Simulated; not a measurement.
# As4B2Rb6, BLYP: a self-consistent calculation at fixed positions

Program: an electronic-structure code (development build), plane waves with its own PAW datasets. The cell is a slab in vacuum. It was generated, and needn't be a real material.

## Input

Lengths are in Å, energies in eV and positions fractional. Keys for the starting density, mixing and convergence are left out.

```yaml
crystal:
  lattice:
    - [9.465869, 0.0, 0.0]
    - [1.699645, 6.52918, 0.0]
    - [0.0, 0.0, 13.460034]
  atoms:
    - { symbol: As, position: [0.757203, 0.067883, 0.324278] }
    - { symbol: As, position: [0.031314, 0.325408, 0.443994] }
    - { symbol: As, position: [0.420765, 0.906309, 0.178412] }
    - { symbol: As, position: [0.182098, 0.592216, 0.036516] }
    - { symbol: B, position: [0.887047, 0.193253, 0.35456] }
    - { symbol: B, position: [0.277609, 0.758326, 0.105108] }
    - { symbol: Rb, position: [0.423934, 0.146064, 0.416935] }
    - { symbol: Rb, position: [0.79302, 0.863413, 0.071461] }
    - { symbol: Rb, position: [0.569652, 0.345902, 0.125317] }
    - { symbol: Rb, position: [0.107203, 0.735876, 0.307656] }
    - { symbol: Rb, position: [0.614648, 0.641953, 0.371927] }
    - { symbol: Rb, position: [0.068641, 0.243833, 0.18285] }
kpoints:
  mp_grid: { grid: [2, 3, 1], shift: [0.0, 0.0, 0.0] }
magnetization:
  spin_polarized: false
scf:
  occupations: { method: cold, width: 0.1624 }
  lower_state_search: "off"
hamiltonian:
  pseudopotentials: { kind: paw }
  xc: blyp
basis:
  ecutwfc: 420
```

## Result

- Free energy: -39458.8354 eV per cell, -3288.2363 eV per atom (its zero depends on the PAW datasets)
- Energy extrapolated to zero smearing: -39458.8354 eV per cell
- Valence electrons: 120
- k-points at the start of the run: 4
- Spin: not polarised

Electrons near each atom are the smooth valence density's integral over a sphere (radii in Å: As 1.40, B 1.15, Rb 1.40). The spheres may overlap, only waves up to 11 Å⁻¹ are summed, and the values aren't ionic charges.

| Atom | Electrons |
|---|---|
| As 1 | 14.50 |
| As 2 | 13.90 |
| As 3 | 14.02 |
| As 4 | 14.20 |
| B 5 | 2.99 |
| B 6 | 2.71 |
| Rb 7 | 7.45 |
| Rb 8 | 7.44 |
| Rb 9 | 7.45 |
| Rb 10 | 7.46 |
| Rb 11 | 7.45 |
| Rb 12 | 7.47 |

Long-wave Fourier components of the smooth valence density, as its integral over the cell times exp(-iG·r), in electrons:

| h k l | d, Å | Re | Im |
|---|---|---|---|
| 0 0 1 | 13.460 | 1.63 | -74.8 |
| 1 0 0 | 9.161 | 5.38 | -5.36 |
| 1 0 1 | 7.573 | -5.06 | -11.0 |
| 1 0 -1 | 7.573 | -9.94 | -16.9 |
| 0 0 2 | 6.730 | 3.38 | 3.14 |
| 0 1 0 | 6.529 | 7.49 | -3.21 |
| 1 1 0 | 6.091 | -5.39 | 5.77 |
| 0 1 1 | 5.875 | -6.80 | 9.16 |
| 0 1 -1 | 5.875 | -3.78 | 39.4 |
| 1 1 1 | 5.550 | 7.86 | 16.9 |
| 1 1 -1 | 5.550 | 9.59 | 18.4 |
| 1 0 2 | 5.424 | -4.41 | 0.69 |
| 1 0 -2 | 5.424 | 27.8 | -21.7 |
| 1 -1 0 | 4.778 | -24.4 | 26.8 |

This state isn't known to be the ground state.
